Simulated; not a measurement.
# F2S2Ho2, r2SCAN: a self-consistent calculation at fixed positions

Program: an electronic-structure code (development build), plane waves with its own PAW datasets. The cell is a slab in vacuum. It was generated, and needn't be a real material.

## Input

Lengths are in Å, energies in eV and positions fractional. Keys for the starting density, mixing and convergence are left out.

```yaml
crystal:
  lattice:
    - [3.828547, 0.0, 0.0]
    - [0.207703, -6.871116, 0.0]
    - [0.0, 0.0, 19.19819584]
  atoms:
    - { symbol: F, position: [0.740206, 0.999643, 0.54449446], spin: 0.0 }
    - { symbol: F, position: [0.184214, 0.981167, 0.44397319], spin: 0.0 }
    - { symbol: S, position: [0.314957, 0.62446, 0.54071852], spin: 0.0 }
    - { symbol: S, position: [0.770264, 0.401961, 0.45395335], spin: 0.0 }
    - { symbol: Ho, position: [0.247594, 0.242185, 0.55725006], spin: -4.0 }
    - { symbol: Ho, position: [0.762602, 0.766143, 0.44274994], spin: 4.0 }
kpoints:
  mp_grid: { grid: [5, 3, 1], shift: [0.5, 0.0, 0.0] }
magnetization:
  spin_polarized: true
scf:
  occupations: { method: fermi_dirac, width: 0.0624 }
hamiltonian:
  pseudopotentials: { kind: paw }
  xc: r2scan
efield:
  axis: 3
  dipole_correction: true
basis:
  ecutwfc: 500
```

## Result

- Free energy: -26102.5775 eV per cell, -4350.4296 eV per atom (its zero depends on the PAW datasets)
- Energy extrapolated to zero smearing: -26102.5635 eV per cell
- Valence electrons: 68
- k-points at the start of the run: 8
- Spin: collinear
- Total spin moment of the cell: about 0.0 μB

Electrons near each atom are the smooth valence density's integral over a sphere (radii in Å: F 0.96, S 1.32, Ho 1.40). The spheres may overlap, only waves up to 11 Å⁻¹ are summed, and the values aren't ionic charges. The spin moments are the program's own, from other spheres that don't overlap.

| Atom | Electrons | Spin moment, μB |
|---|---|---|
| F 1 | 6.70 | 0.00 |
| F 2 | 6.72 | 0.00 |
| S 3 | 5.28 | -0.14 |
| S 4 | 5.30 | -0.08 |
| Ho 5 | 18.73 | -3.50 |
| Ho 6 | 18.79 | 3.73 |

Long-wave Fourier components of the smooth valence density, as its integral over the cell times exp(-iG·r), in electrons:

| h k l | d, Å | Re | Im |
|---|---|---|---|
| 0 0 1 | 19.198 | -63.4 | -0.69 |
| 0 0 2 | 9.599 | 50.6 | 1.14 |
| 0 1 0 | 6.871 | 8.13 | 1.43 |
| 0 1 1 | 6.469 | 3.36 | -1.87 |
| 0 1 -1 | 6.469 | -18.7 | -0.86 |
| 0 0 3 | 6.399 | -32.5 | -1.18 |
| 0 1 2 | 5.587 | -13.9 | 2.06 |
| 0 1 -2 | 5.587 | 26.4 | 0.33 |
| 0 0 4 | 4.800 | 12.6 | 0.79 |
| 0 1 3 | 4.683 | 21.8 | -1.90 |
| 0 1 -3 | 4.683 | -30.0 | 0.03 |
| 0 1 4 | 3.935 | -26.2 | 1.39 |
| 0 1 -4 | 3.935 | 28.8 | -0.13 |
| 0 0 5 | 3.840 | 5.64 | -0.04 |

This state isn't known to be the ground state. An open f shell has many self-consistent states, and a run often ends in a higher one.
